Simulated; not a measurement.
# Ba4O8Co2Si2, PBE: a self-consistent calculation at fixed positions

Program: an electronic-structure code (development build), plane waves with its own PAW datasets. The cell is a known structure type with other elements put in, then strained and with its atoms displaced. It was generated, and needn't be a real material.

## Input

Lengths are in Å, energies in eV and positions fractional. Keys for the starting density, mixing and convergence are left out.

```yaml
crystal:
  lattice:
    - [5.631294, 0.090146, 0.065335]
    - [2.719443, -5.777677, -0.004]
    - [-0.091492, -0.048114, -7.829613]
  atoms:
    - { symbol: Ba, position: [0.078922, 0.856583, 0.771427] }
    - { symbol: Ba, position: [0.929748, 0.147523, 0.270906] }
    - { symbol: Ba, position: [0.592636, 0.816372, 0.414821] }
    - { symbol: Ba, position: [0.40637, 0.184361, 0.918193] }
    - { symbol: O, position: [0.647688, 0.713079, 0.790791] }
    - { symbol: O, position: [0.355403, 0.287675, 0.294027] }
    - { symbol: Co, position: [0.79988, 0.408135, 0.693151] }
    - { symbol: Co, position: [0.200612, 0.594506, 0.188888] }
    - { symbol: Si, position: [0.694143, 0.607137, 0.980744] }
    - { symbol: Si, position: [0.297911, 0.393868, 0.486047] }
    - { symbol: O, position: [0.435789, 0.680507, 0.08277] }
    - { symbol: O, position: [0.566899, 0.31591, 0.578635] }
    - { symbol: O, position: [0.889438, 0.681096, 0.079263] }
    - { symbol: O, position: [0.122056, 0.314895, 0.580396] }
    - { symbol: O, position: [0.826799, 0.348995, 0.94094] }
    - { symbol: O, position: [0.171828, 0.653254, 0.438777] }
kpoints:
  mp_grid: { grid: [4, 3, 3], shift: [0.5, 0.5, 0.0] }
magnetization:
  spin_polarized: false
scf:
  occupations: { method: fermi_dirac }
  lower_state_search: "off"
hamiltonian:
  pseudopotentials: { kind: paw }
  xc: pbe
basis:
  ecutwfc: 420
```

## Result

- Free energy: -39868.3675 eV per cell, -2491.7730 eV per atom (its zero depends on the PAW datasets)
- Energy extrapolated to zero smearing: -39868.1320 eV per cell
- Valence electrons: 130
- k-points at the start of the run: 18
- Spin: not polarised

Electrons near each atom are the smooth valence density's integral over a sphere (radii in Å: Ba 1.40, O 0.95, Co 1.39, Si 1.40). The spheres may overlap, only waves up to 11 Å⁻¹ are summed, and the values aren't ionic charges.

| Atom | Electrons |
|---|---|
| Ba 1 | 7.41 |
| Ba 2 | 7.41 |
| Ba 3 | 7.40 |
| Ba 4 | 7.41 |
| O 5 | 5.85 |
| O 6 | 5.83 |
| Co 7 | 17.47 |
| Co 8 | 17.64 |
| Si 9 | 8.65 |
| Si 10 | 8.92 |
| O 11 | 5.88 |
| O 12 | 5.90 |
| O 13 | 5.91 |
| O 14 | 5.93 |
| O 15 | 5.90 |
| O 16 | 5.88 |

Long-wave Fourier components of the smooth valence density, as its integral over the cell times exp(-iG·r), in electrons:

| h k l | d, Å | Re | Im |
|---|---|---|---|
| 0 0 1 | 7.828 | 0.36 | -0.02 |
| 0 1 0 | 5.820 | -34.2 | 0.03 |
| 1 0 0 | 5.132 | 5.06 | -0.55 |
| 1 1 0 | 5.004 | 3.43 | -0.25 |
| 0 1 1 | 4.697 | 13.3 | 12.2 |
| 0 1 -1 | 4.644 | -14.2 | 12.3 |
| 1 0 -1 | 4.344 | 28.7 | 1.01 |
| 1 1 -1 | 4.246 | -28.3 | -0.77 |
| 1 0 1 | 4.241 | -28.0 | 1.15 |
| 1 1 1 | 4.187 | 28.9 | -1.34 |
| 0 0 2 | 3.914 | -12.5 | -12.1 |
| 0 1 2 | 3.266 | 5.00 | 20.0 |
| 1 -1 0 | 3.244 | -13.4 | -0.43 |
| 0 1 -2 | 3.230 | 4.37 | -20.4 |

This state isn't known to be the ground state.
